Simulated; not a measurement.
# Si2Cu2Er2, a composed functional: a self-consistent calculation at fixed positions

Program: an electronic-structure code (development build), plane waves with its own PAW datasets. The cell is strained, with displaced atoms. It was generated, and needn't be a real material.

## Input

Lengths are in Å, energies in eV and positions fractional. Keys for the starting density, mixing and convergence are left out.

```yaml
crystal:
  lattice:
    - [4.057276, 0.020924, -0.151601]
    - [-2.010517, 3.29368, 0.137256]
    - [-0.267991, 0.125444, 7.401525]
  atoms:
    - { symbol: Si, position: [0.315863, 0.672455, 0.745842] }
    - { symbol: Si, position: [0.696056, 0.340739, 0.242129] }
    - { symbol: Cu, position: [0.299143, 0.654511, 0.264021] }
    - { symbol: Cu, position: [0.635951, 0.32761, 0.733277] }
    - { symbol: Er, position: [0.016869, 0.026834, 0.003203] }
    - { symbol: Er, position: [0.032855, 0.976134, 0.493259] }
kpoints:
  mp_grid: { grid: [5, 5, 3], shift: [0.0, 0.5, 0.0] }
magnetization:
  spin_polarized: false
scf:
  occupations: { method: fermi_dirac }
  lower_state_search: "off"
hamiltonian:
  pseudopotentials: { kind: paw }
  xc: { exchange: { rpbe: 0.71, pbe: 0.29 }, correlation: pbe }
basis:
  ecutwfc: 420
```

## Result

- Free energy: -38724.0661 eV per cell, -6454.0110 eV per atom (its zero depends on the PAW datasets)
- Energy extrapolated to zero smearing: -38723.5230 eV per cell
- Valence electrons: 90
- k-points at the start of the run: 38
- Spin: not polarised

Electrons near each atom are the smooth valence density's integral over a sphere (radii in Å: Si 1.40, Cu 1.40, Er 1.40). The spheres may overlap, only waves up to 11 Å⁻¹ are summed, and the values aren't ionic charges.

| Atom | Electrons |
|---|---|
| Si 1 | 3.80 |
| Si 2 | 3.89 |
| Cu 3 | 19.12 |
| Cu 4 | 19.06 |
| Er 5 | 20.10 |
| Er 6 | 20.22 |

Long-wave Fourier components of the smooth valence density, as its integral over the cell times exp(-iG·r), in electrons:

| h k l | d, Å | Re | Im |
|---|---|---|---|
| 0 0 1 | 7.383 | -3.40 | -1.29 |
| 0 0 2 | 3.691 | -1.87 | -0.09 |
| 1 0 0 | 3.471 | 15.3 | -7.99 |
| 1 -1 0 | 3.433 | 13.6 | -6.80 |
| 0 1 0 | 3.302 | 13.4 | -1.11 |
| 1 -1 -1 | 3.214 | -21.1 | 3.66 |
| 1 0 -1 | 3.196 | 24.7 | 7.99 |
| 1 0 1 | 3.089 | -21.3 | -4.57 |
| 0 1 1 | 3.056 | 24.3 | -3.85 |
| 1 -1 1 | 3.020 | 25.3 | 9.22 |
| 0 1 -1 | 2.975 | -21.5 | -4.98 |
| 1 -1 -2 | 2.622 | 43.5 | -2.04 |
| 1 0 -2 | 2.587 | 34.3 | -3.06 |
| 0 1 2 | 2.507 | 34.5 | 0.99 |

This state isn't known to be the ground state.
